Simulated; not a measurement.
# IrAg2F6, PBE: a self-consistent calculation at fixed positions

Program: an electronic-structure code (development build), plane waves with its own PAW datasets. The cell is a known structure type with other elements put in, at an estimated volume. It was generated, and needn't be a real material.

## Input

Lengths are in Å, energies in eV and positions fractional. Keys for the starting density, mixing and convergence are left out.

```yaml
crystal:
  lattice:
    - [2.626445, 4.549136, 0.0]
    - [-2.626445, 4.549136, 0.0]
    - [0.0, 0.0, 4.216791]
  atoms:
    - { symbol: Ir, position: [0.0, 0.0, 0.5] }
    - { symbol: Ag, position: [0.6667, 0.6666, 0.20338] }
    - { symbol: Ag, position: [0.3333, 0.3334, 0.79662] }
    - { symbol: F, position: [0.15652, 0.15648, 0.2798] }
    - { symbol: F, position: [0.687, 0.15652, 0.2798] }
    - { symbol: F, position: [0.15648, 0.687, 0.2798] }
    - { symbol: F, position: [0.313, 0.84352, 0.7202] }
    - { symbol: F, position: [0.84352, 0.84348, 0.7202] }
    - { symbol: F, position: [0.84348, 0.313, 0.7202] }
kpoints:
  mp_grid: { grid: [4, 4, 4], shift: [0.0, 0.0, 0.0] }
magnetization:
  spin_polarized: false
scf:
  occupations: { method: fermi_dirac }
  lower_state_search: "off"
hamiltonian:
  pseudopotentials: { kind: paw }
  xc: pbe
basis:
  ecutwfc: 420
```

## Result

- Free energy: -31953.2524 eV per cell, -3550.3614 eV per atom (its zero depends on the PAW datasets)
- Energy extrapolated to zero smearing: -31953.1492 eV per cell
- Valence electrons: 97
- k-points at the start of the run: 24
- Spin: not polarised

Electrons near each atom are the smooth valence density's integral over a sphere (radii in Å: Ir 1.40, Ag 1.40, F 0.96). The spheres may overlap, only waves up to 11 Å⁻¹ are summed, and the values aren't ionic charges.

| Atom | Electrons |
|---|---|
| Ir 1 | 20.40 |
| Ag 2 | 17.80 |
| Ag 3 | 17.80 |
| F 4 | 6.95 |
| F 5 | 6.95 |
| F 6 | 6.95 |
| F 7 | 6.95 |
| F 8 | 6.95 |
| F 9 | 6.95 |

Long-wave Fourier components of the smooth valence density, as its integral over the cell times exp(-iG·r), in electrons:

| h k l | d, Å | Re | Im |
|---|---|---|---|
| 0 1 0 | 4.549 | 6.39 | 0.00 |
| 1 0 0 | 4.549 | 6.40 | 0.00 |
| 1 1 0 | 4.549 | 6.40 | 0.00 |
| 0 0 1 | 4.217 | -10.6 | 0.00 |
| 0 1 1 | 3.092 | -1.85 | 0.00 |
| 0 1 -1 | 3.092 | -28.7 | 0.00 |
| 1 0 1 | 3.092 | -1.84 | 0.00 |
| 1 0 -1 | 3.092 | -28.7 | 0.00 |
| 1 1 1 | 3.092 | -28.7 | 0.00 |
| 1 1 -1 | 3.092 | -1.84 | 0.00 |
| 1 -1 0 | 2.626 | 21.7 | -0.01 |
| 1 2 0 | 2.626 | 21.7 | -0.01 |
| 2 1 0 | 2.626 | 21.7 | 0.01 |
| 0 2 0 | 2.275 | -16.1 | 0.00 |

This state isn't known to be the ground state.
